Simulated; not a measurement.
# Nb6Pt2, a composed functional: a self-consistent calculation at fixed positions

Program: an electronic-structure code (development build), plane waves with its own PAW datasets. The cell is a known structure type with other elements put in, at an estimated volume. It was generated, and needn't be a real material.

## Input

Lengths are in Å, energies in eV and positions fractional. Keys for the starting density, mixing and convergence are left out.

```yaml
crystal:
  lattice:
    - [5.23588613, 0.0, 0.0]
    - [0.0, 5.23588613, 0.0]
    - [0.0, 0.0, 5.23588613]
  atoms:
    - { symbol: Nb, position: [0.25, 0.0, 0.5] }
    - { symbol: Nb, position: [0.5, 0.75, 0.0] }
    - { symbol: Nb, position: [0.75, 0.0, 0.5] }
    - { symbol: Nb, position: [0.5, 0.25, 0.0] }
    - { symbol: Nb, position: [0.0, 0.5, 0.75] }
    - { symbol: Nb, position: [0.0, 0.5, 0.25] }
    - { symbol: Pt, position: [0.0, 0.0, 0.0] }
    - { symbol: Pt, position: [0.5, 0.5, 0.5] }
kpoints:
  mp_grid: { grid: [4, 4, 4], shift: [0.0, 0.0, 0.0] }
magnetization:
  spin_polarized: false
scf:
  occupations: { method: tetrahedron }
  lower_state_search: "off"
hamiltonian:
  pseudopotentials: { kind: paw }
  xc:
    exchange: { pbe: { weight: 1.0, kappa: 0.801, mu: 0.1332 } }
    correlation: pbesol
basis:
  ecutwfc: 420
```

## Result

- Free energy: -51816.1884 eV per cell, -6477.0236 eV per atom (its zero depends on the PAW datasets)
- Valence electrons: 114
- k-points at the start of the run: 10
- Spin: not polarised

Electrons near each atom are the smooth valence density's integral over a sphere (radii in Å: Nb 1.40, Pt 1.40). The spheres may overlap, only waves up to 11 Å⁻¹ are summed, and the values aren't ionic charges.

| Atom | Electrons |
|---|---|
| Nb 1 | 11.40 |
| Nb 2 | 11.40 |
| Nb 3 | 11.40 |
| Nb 4 | 11.40 |
| Nb 5 | 11.40 |
| Nb 6 | 11.40 |
| Pt 7 | 17.07 |
| Pt 8 | 17.07 |

Long-wave Fourier components of the smooth valence density, as its integral over the cell times exp(-iG·r), in electrons:

| h k l | d, Å | Re | Im |
|---|---|---|---|
| 0 1 1 | 3.702 | 8.94 | 0.00 |
| 0 1 -1 | 3.702 | 8.94 | 0.00 |
| 1 0 1 | 3.702 | 8.94 | 0.00 |
| 1 0 -1 | 3.702 | 8.94 | 0.00 |
| 1 1 0 | 3.702 | 8.94 | 0.00 |
| 1 -1 0 | 3.702 | 8.94 | 0.00 |
| 0 0 2 | 2.618 | 30.4 | 0.00 |
| 0 2 0 | 2.618 | 30.4 | 0.00 |
| 2 0 0 | 2.618 | 30.4 | 0.00 |
| 0 1 2 | 2.342 | 19.3 | 0.00 |
| 0 1 -2 | 2.342 | 19.3 | 0.00 |
| 0 2 1 | 2.342 | -19.3 | 0.00 |
| 0 2 -1 | 2.342 | -19.3 | 0.00 |
| 1 0 2 | 2.342 | -19.3 | 0.00 |

This state isn't known to be the ground state.
